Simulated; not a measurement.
# RhMn, r2SCAN: a self-consistent calculation at fixed positions

Program: an electronic-structure code (development build), plane waves with its own PAW datasets. The cell is a known structure type with other elements put in, at an estimated volume. It was generated, and needn't be a real material.

## Input

Lengths are in Å, energies in eV and positions fractional. Keys for the starting density, mixing and convergence are left out.

```yaml
crystal:
  lattice:
    - [2.728806, 0.0, 0.0]
    - [0.0, 2.728806, 0.0]
    - [0.0, 0.0, 3.529127]
  atoms:
    - { symbol: Rh, position: [0.5, 0.5, 0.5] }
    - { symbol: Mn, position: [0.0, 0.0, 0.0] }
kpoints:
  mp_grid: { grid: [7, 7, 5], shift: [0.0, 0.0, 0.5] }
magnetization:
  spin_polarized: false
scf:
  occupations: { method: fermi_dirac }
  lower_state_search: "off"
hamiltonian:
  pseudopotentials: { kind: paw }
  xc: r2scan
basis:
  ecutwfc: 500
```

## Result

- Free energy: -10318.5376 eV per cell, -5159.2688 eV per atom (its zero depends on the PAW datasets)
- Energy extrapolated to zero smearing: -10318.4725 eV per cell
- Valence electrons: 32
- k-points at the start of the run: 30
- Spin: not polarised

Electrons near each atom are the smooth valence density's integral over a sphere (radii in Å: Rh 1.40, Mn 1.40). The spheres may overlap, only waves up to 11 Å⁻¹ are summed, and the values aren't ionic charges.

| Atom | Electrons |
|---|---|
| Rh 1 | 16.47 |
| Mn 2 | 14.73 |

Long-wave Fourier components of the smooth valence density, as the integral over the cell of the density times exp(-iG·r), in electrons:

| h k l | d, Å | Re | Im |
|---|---|---|---|
| 0 0 1 | 3.529 | -0.66 | 0.00 |
| 0 1 0 | 2.729 | -0.06 | 0.00 |
| 1 0 0 | 2.729 | -0.06 | 0.00 |
| 0 1 1 | 2.159 | 15.4 | 0.00 |
| 0 1 -1 | 2.159 | 15.4 | 0.00 |
| 1 0 1 | 2.159 | 15.4 | 0.00 |
| 1 0 -1 | 2.159 | 15.4 | 0.00 |
| 1 1 0 | 1.930 | 13.4 | 0.00 |
| 1 -1 0 | 1.930 | 13.4 | 0.00 |
| 0 0 2 | 1.765 | 11.8 | 0.00 |
| 1 1 1 | 1.693 | 1.19 | 0.00 |
| 1 1 -1 | 1.693 | 1.19 | 0.00 |
| 1 -1 1 | 1.693 | 1.19 | 0.00 |
| 1 -1 -1 | 1.693 | 1.19 | 0.00 |

This state isn't known to be the ground state. Spin polarisation was switched off, and a magnetic state may lie much lower.
